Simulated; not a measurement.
# ErTe6SbBa2, r2SCAN: a self-consistent calculation at fixed positions

Program: an electronic-structure code (development build), plane waves with its own PAW datasets. The cell is a known structure type with other elements put in, then strained and with its atoms displaced. It was generated, and needn't be a real material.

## Input

Lengths are in Å, energies in eV and positions fractional. Keys for the starting density, mixing and convergence are left out.

```yaml
crystal:
  lattice:
    - [0.035935, 5.155106, 5.186653]
    - [5.165759, -0.003058, 5.225646]
    - [5.090027, 5.118367, 0.072674]
  atoms:
    - { symbol: Er, position: [0.471971, 0.503888, 0.530938] }
    - { symbol: Te, position: [0.810582, 0.223505, 0.221287] }
    - { symbol: Te, position: [0.198786, 0.759663, 0.261083] }
    - { symbol: Te, position: [0.280463, 0.756557, 0.761337] }
    - { symbol: Te, position: [0.734407, 0.262512, 0.784951] }
    - { symbol: Te, position: [0.273534, 0.230909, 0.735188] }
    - { symbol: Te, position: [0.750144, 0.754381, 0.24678] }
    - { symbol: Sb, position: [0.007287, 0.022074, 0.994861] }
    - { symbol: Ba, position: [0.299143, 0.222875, 0.266923] }
    - { symbol: Ba, position: [0.745432, 0.759363, 0.752616] }
kpoints:
  mp_grid: { grid: [3, 3, 3], shift: [0.5, 0.5, 0.5] }
magnetization:
  spin_polarized: false
scf:
  occupations: { method: fermi_dirac }
  lower_state_search: standard
hamiltonian:
  pseudopotentials: { kind: paw }
  xc: r2scan
basis:
  ecutwfc: 500
```

## Result

- Free energy: -72491.9192 eV per cell, -7249.1919 eV per atom (its zero depends on the PAW datasets)
- Energy extrapolated to zero smearing: -72491.7228 eV per cell
- Valence electrons: 153
- k-points at the start of the run: 14
- Spin: not polarised

Electrons near each atom are the smooth valence density's integral over a sphere (radii in Å: Er 1.40, Te 1.40, Sb 1.40, Ba 1.40). The spheres may overlap, only waves up to 11 Å⁻¹ are summed, and the values aren't ionic charges.

| Atom | Electrons |
|---|---|
| Er 1 | 20.64 |
| Te 2 | 14.70 |
| Te 3 | 14.54 |
| Te 4 | 14.52 |
| Te 5 | 14.50 |
| Te 6 | 14.61 |
| Te 7 | 14.39 |
| Sb 8 | 14.25 |
| Ba 9 | 7.39 |
| Ba 10 | 7.37 |

Long-wave Fourier components of the smooth valence density, as its integral over the cell times exp(-iG·r), in electrons:

| h k l | d, Å | Re | Im |
|---|---|---|---|
| 0 1 0 | 5.979 | -0.54 | -0.85 |
| 1 1 1 | 5.974 | 4.60 | -1.87 |
| 1 0 0 | 5.919 | -5.38 | -3.55 |
| 0 0 1 | 5.863 | -2.53 | 3.96 |
| 1 1 0 | 5.169 | 42.3 | 0.29 |
| 1 0 1 | 5.138 | 44.1 | -6.07 |
| 0 1 1 | 5.109 | 43.2 | -11.1 |
| 1 2 1 | 3.674 | 13.6 | -5.86 |
| 2 1 1 | 3.656 | 11.9 | -15.3 |
| 1 -1 0 | 3.637 | 14.9 | 1.21 |
| 0 1 -1 | 3.632 | 13.1 | 0.87 |
| 1 1 2 | 3.609 | 14.5 | 0.49 |
| 1 0 -1 | 3.595 | 12.9 | 21.9 |
| 2 2 1 | 3.134 | 0.65 | -4.64 |

This state isn't known to be the ground state.
